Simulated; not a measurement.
# O4BClBi2, r2SCAN: a self-consistent calculation at fixed positions

Program: an electronic-structure code (development build), plane waves with its own PAW datasets. The cell is a known structure type with other elements put in, at an estimated volume. It was generated, and needn't be a real material.

## Input

Lengths are in Å, energies in eV and positions fractional. Keys for the starting density, mixing and convergence are left out.

```yaml
crystal:
  lattice:
    - [3.751966, 0.0, 0.0]
    - [0.0, 3.751966, 0.0]
    - [0.0, 0.0, 8.619641]
  atoms:
    - { symbol: O, position: [0.5, 0.0, 0.839] }
    - { symbol: O, position: [0.0, 0.5, 0.839] }
    - { symbol: O, position: [0.5, 0.0, 0.161] }
    - { symbol: O, position: [0.0, 0.5, 0.161] }
    - { symbol: B, position: [0.0, 0.0, 0.0] }
    - { symbol: Cl, position: [0.0, 0.0, 0.5] }
    - { symbol: Bi, position: [0.5, 0.5, 0.7151] }
    - { symbol: Bi, position: [0.5, 0.5, 0.2849] }
kpoints:
  mp_grid: { grid: [5, 5, 2], shift: [0.0, 0.0, 0.0] }
magnetization:
  spin_polarized: false
scf:
  occupations: { method: fermi_dirac }
  lower_state_search: "off"
hamiltonian:
  pseudopotentials: { kind: paw }
  xc: r2scan
basis:
  ecutwfc: 500
```

## Result

- Free energy: -28329.0844 eV per cell, -3541.1355 eV per atom (its zero depends on the PAW datasets)
- Energy extrapolated to zero smearing: -28329.0752 eV per cell
- Valence electrons: 64
- k-points at the start of the run: 12
- Spin: not polarised

Electrons near each atom are the smooth valence density's integral over a sphere (radii in Å: O 0.95, B 1.15, Cl 1.28, Bi 1.40). The spheres may overlap, only waves up to 11 Å⁻¹ are summed, and the values aren't ionic charges.

| Atom | Electrons |
|---|---|
| O 1 | 5.62 |
| O 2 | 5.62 |
| O 3 | 5.62 |
| O 4 | 5.62 |
| B 5 | 1.60 |
| Cl 6 | 6.25 |
| Bi 7 | 12.87 |
| Bi 8 | 12.87 |

Long-wave Fourier components of the smooth valence density, as its integral over the cell times exp(-iG·r), in electrons:

| h k l | d, Å | Re | Im |
|---|---|---|---|
| 0 0 1 | 8.620 | 2.57 | 0.00 |
| 0 0 2 | 4.310 | -21.3 | 0.00 |
| 0 1 0 | 3.752 | -13.1 | 0.00 |
| 1 0 0 | 3.752 | -13.1 | 0.00 |
| 0 1 1 | 3.440 | 1.07 | 0.00 |
| 0 1 -1 | 3.440 | 1.07 | 0.00 |
| 1 0 1 | 3.440 | 1.07 | 0.00 |
| 1 0 -1 | 3.440 | 1.07 | 0.00 |
| 0 0 3 | 2.873 | -10.4 | 0.00 |
| 0 1 2 | 2.830 | 17.3 | 0.00 |
| 0 1 -2 | 2.830 | 17.3 | 0.00 |
| 1 0 2 | 2.830 | 17.3 | 0.00 |
| 1 0 -2 | 2.830 | 17.3 | 0.00 |
| 1 1 0 | 2.653 | 0.90 | 0.00 |

This state isn't known to be the ground state.
